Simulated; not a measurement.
# RbCs3P6, r2SCAN with spin-orbit coupling: a self-consistent calculation at fixed positions

Program: an electronic-structure code (development build), plane waves with its own PAW datasets. The cell is a crystal's, with a point defect. It was generated, and needn't be a real material.

## Input

Lengths are in Å, energies in eV and positions fractional. Keys for the starting density, mixing and convergence are left out.

```yaml
crystal:
  lattice:
    - [-4.81211, 0.107286, 4.691567]
    - [4.931293, 0.090269, 4.817494]
    - [0.046794, 7.579764, 4.91151]
  atoms:
    - { symbol: Rb, position: [0.75851, 0.213021, 0.495449] }
    - { symbol: Cs, position: [0.276219, 0.761579, 0.501654] }
    - { symbol: P, position: [0.156417, 0.143981, 0.140812] }
    - { symbol: P, position: [0.224907, 0.249875, 0.88463] }
    - { symbol: P, position: [0.858532, 0.878653, 0.883342] }
    - { symbol: P, position: [0.715104, 0.693468, 0.142201] }
    - { symbol: P, position: [0.86643, 0.805332, 0.264904] }
    - { symbol: P, position: [0.16363, 0.157987, 0.687459] }
    - { symbol: Cs, position: [0.729364, 0.305249, 0.980014] }
    - { symbol: Cs, position: [0.261379, 0.744677, 0.96706] }
kpoints:
  mp_grid: { grid: [3, 3, 3], shift: [0.5, 0.5, 0.5] }
magnetization:
  noncollinear: true
  spin_orbit: true
scf:
  occupations: { method: fermi_dirac }
hamiltonian:
  pseudopotentials: { kind: paw_fr }
  xc: r2scan
total_charge: -2
basis:
  ecutwfc: 500
```

## Result

- Free energy: -24837.7569 eV per cell, -2483.7757 eV per atom (its zero depends on the PAW datasets)
- Energy extrapolated to zero smearing: -24837.6812 eV per cell
- Valence electrons: 68
- k-points at the start of the run: 14
- Spin: spinor wavefunctions, with every site's spin moment under 0.01 μB

Electrons near each atom are the smooth valence density's integral over a sphere (radii in Å: Rb 1.40, Cs 1.40, P 1.39). The spheres may overlap, only waves up to 11 Å⁻¹ are summed, and the values aren't ionic charges.

| Atom | Electrons |
|---|---|
| Rb 1 | 7.48 |
| Cs 2 | 6.73 |
| P 3 | 4.78 |
| P 4 | 4.96 |
| P 5 | 4.97 |
| P 6 | 5.10 |
| P 7 | 4.67 |
| P 8 | 4.56 |
| Cs 9 | 6.76 |
| Cs 10 | 6.79 |

Long-wave Fourier components of the smooth valence density, as its integral over the cell times exp(-iG·r), in electrons:

| h k l | d, Å | Re | Im |
|---|---|---|---|
| 0 0 1 | 7.476 | 9.40 | 1.00 |
| 0 1 1 | 6.324 | 4.74 | 2.34 |
| 1 0 1 | 6.202 | 9.57 | 0.17 |
| 0 1 0 | 6.194 | 7.13 | -0.10 |
| 1 0 0 | 6.053 | 7.17 | -0.19 |
| 1 -1 0 | 4.870 | -1.72 | -0.90 |
| 1 1 1 | 4.750 | -5.22 | 1.20 |
| 0 1 2 | 4.092 | -3.74 | -2.01 |
| 1 -1 1 | 4.089 | 5.89 | -5.34 |
| 1 1 2 | 4.088 | 12.5 | 3.08 |
| 1 -1 -1 | 4.073 | 9.63 | -1.20 |
| 1 0 2 | 4.066 | -5.49 | 0.95 |
| 0 1 -1 | 3.987 | -7.36 | 0.17 |
| 1 0 -1 | 3.942 | -4.67 | -0.48 |

This state isn't known to be the ground state.
